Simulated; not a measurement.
# ZnF6V, PBE with spin-orbit coupling: a self-consistent calculation at fixed positions

Program: an electronic-structure code (development build), plane waves with its own PAW datasets. The cell is a known structure type with other elements put in, at an estimated volume. It was generated, and needn't be a real material.

## Input

Lengths are in Å, energies in eV and positions fractional. Keys for the starting density, mixing and convergence are left out.

```yaml
crystal:
  lattice:
    - [4.98385055, 0.0, 0.0]
    - [-2.49192528, 4.31614219, 0.0]
    - [-2.49192528, 1.43871373, 4.39558216]
  atoms:
    - { symbol: Zn, position: [0.5, 0.5, 0.5] }
    - { symbol: F, position: [0.421, 0.981, 0.249] }
    - { symbol: F, position: [0.019, 0.191, 0.249] }
    - { symbol: F, position: [0.809, 0.579, 0.249] }
    - { symbol: F, position: [0.579, 0.019, 0.751] }
    - { symbol: F, position: [0.981, 0.809, 0.751] }
    - { symbol: F, position: [0.191, 0.421, 0.751] }
    - { symbol: V, position: [0.0, 0.0, 0.0], spin: 2, spin_axis: [-0.47432, 0.27385, 0.83667] }
kpoints:
  mp_grid: { grid: [5, 5, 4], shift: [0.0, 0.0, 0.5] }
magnetization:
  noncollinear: true
  spin_orbit: true
scf:
  occupations: { method: cold, width: 0.2159 }
hamiltonian:
  pseudopotentials: { kind: paw_fr }
  xc: pbe
basis:
  ecutwfc: 420
```

## Result

- Free energy: -11084.6374 eV per cell, -1385.5797 eV per atom (its zero depends on the PAW datasets)
- Energy extrapolated to zero smearing: -11084.6197 eV per cell
- Valence electrons: 67
- k-points at the start of the run: 50
- Spin: spinor wavefunctions
- Total spin moment of the cell: about (-0.1, 0.0, 1.0) μB

Electrons near each atom are the smooth valence density's integral over a sphere (radii in Å: Zn 1.40, F 0.96, V 1.40). The spheres may overlap, only waves up to 11 Å⁻¹ are summed, and the values aren't ionic charges. The spin moments are the program's own, under a smooth weight round each atom that overlaps its neighbours', so an atom can show some of a neighbour's spin and they needn't add up to the total.

| Atom | Electrons | Spin moment (x, y, z), μB |
|---|---|---|
| Zn 1 | 10.69 | 0.00, 0.00, 0.01 |
| F 2 | 6.68 | -0.01, 0.00, 0.05 |
| F 3 | 6.68 | 0.00, 0.00, 0.06 |
| F 4 | 6.68 | 0.00, 0.00, 0.05 |
| F 5 | 6.68 | -0.01, 0.00, 0.05 |
| F 6 | 6.68 | 0.00, 0.00, 0.06 |
| F 7 | 6.68 | 0.00, 0.00, 0.05 |
| V 8 | 13.27 | -0.06, 0.04, 0.89 |

Long-wave Fourier components of the smooth valence density, as its integral over the cell times exp(-iG·r), in electrons:

| h k l | d, Å | Re | Im |
|---|---|---|---|
| 0 0 1 | 4.396 | 0.53 | 0.00 |
| 0 1 0 | 4.102 | 6.08 | 0.00 |
| 1 -1 -1 | 4.102 | 6.08 | 0.00 |
| 1 0 0 | 4.102 | 6.08 | 0.00 |
| 0 1 1 | 3.611 | 14.1 | 0.00 |
| 1 -1 0 | 3.611 | 14.1 | 0.00 |
| 1 0 -1 | 3.611 | 14.1 | 0.00 |
| 0 1 -1 | 2.620 | 18.5 | 0.00 |
| 1 -1 -2 | 2.620 | 18.5 | 0.00 |
| 1 0 1 | 2.620 | 18.5 | 0.00 |
| 1 -2 -1 | 2.492 | 1.65 | 0.00 |
| 1 1 0 | 2.492 | 1.65 | 0.00 |
| 2 -1 -1 | 2.492 | 1.65 | 0.00 |
| 1 0 -2 | 2.251 | -4.98 | 0.00 |

This state isn't known to be the ground state.
